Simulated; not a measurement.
# Se4Li2Nb2, PBE with spin-orbit coupling: a self-consistent calculation at fixed positions

Program: an electronic-structure code (development build), plane waves with its own PAW datasets. The cell is a known structure type with other elements put in, at an estimated volume. It was generated, and needn't be a real material.

## Input

Lengths are in Å, energies in eV and positions fractional. Keys for the starting density, mixing and convergence are left out.

```yaml
crystal:
  lattice:
    - [1.734065, 3.003488, 0.0]
    - [-1.734065, 3.003488, 0.0]
    - [0.0, 0.0, 13.431066]
  atoms:
    - { symbol: Se, position: [0.3333, 0.3334, 0.128] }
    - { symbol: Se, position: [0.6666, 0.6667, 0.628] }
    - { symbol: Se, position: [0.3333, 0.3334, 0.372] }
    - { symbol: Se, position: [0.6667, 0.6667, 0.872] }
    - { symbol: Li, position: [0.0, 0.0, 0.0] }
    - { symbol: Li, position: [0.0, 0.0, 0.5] }
    - { symbol: Nb, position: [0.0, 0.0, 0.25], spin: 1, spin_axis: [0.0, 0.0, 1.0] }
    - { symbol: Nb, position: [0.0, 0.0, 0.75], spin: 1, spin_axis: [0.0, 0.0, 1.0] }
kpoints:
  mp_grid: { grid: [6, 6, 2], shift: [0.0, 0.0, 0.5] }
magnetization:
  noncollinear: true
  spin_orbit: true
scf:
  occupations: { method: fermi_dirac, width: 0.0249 }
hamiltonian:
  pseudopotentials: { kind: paw_fr }
  xc: pbe
basis:
  ecutwfc: 420
```

## Result

- Free energy: -31401.5393 eV per cell, -3925.1924 eV per atom (its zero depends on the PAW datasets)
- Energy extrapolated to zero smearing: -31401.5393 eV per cell
- Valence electrons: 96
- k-points at the start of the run: 42
- Spin: spinor wavefunctions, with every site's spin moment under 0.01 μB

Electrons near each atom are the smooth valence density's integral over a sphere (radii in Å: Se 1.40, Li 1.40, Nb 1.40). The spheres may overlap, only waves up to 11 Å⁻¹ are summed, and the values aren't ionic charges.

| Atom | Electrons |
|---|---|
| Se 1 | 15.27 |
| Se 2 | 15.27 |
| Se 3 | 15.27 |
| Se 4 | 15.27 |
| Li 5 | 2.87 |
| Li 6 | 2.87 |
| Nb 7 | 11.52 |
| Nb 8 | 11.52 |

Long-wave Fourier components of the smooth valence density, as its integral over the cell times exp(-iG·r), in electrons:

| h k l | d, Å | Re | Im |
|---|---|---|---|
| 0 0 2 | 6.715 | -19.5 | 0.00 |
| 0 0 4 | 3.358 | -27.5 | 0.00 |
| 0 1 0 | 3.003 | -4.58 | 0.01 |
| 1 0 0 | 3.003 | -4.57 | 0.00 |
| 1 1 0 | 3.003 | -4.57 | 0.00 |
| 0 1 1 | 2.931 | -26.8 | 0.01 |
| 0 1 -1 | 2.931 | 26.8 | -0.01 |
| 1 0 1 | 2.931 | -26.8 | 0.00 |
| 1 0 -1 | 2.931 | 26.8 | 0.01 |
| 1 1 1 | 2.931 | 26.8 | 0.00 |
| 1 1 -1 | 2.931 | -26.8 | 0.01 |
| 0 1 2 | 2.742 | -7.86 | 0.00 |
| 0 1 -2 | 2.742 | -7.86 | 0.00 |
| 1 0 2 | 2.742 | -7.86 | 0.01 |

This state isn't known to be the ground state.
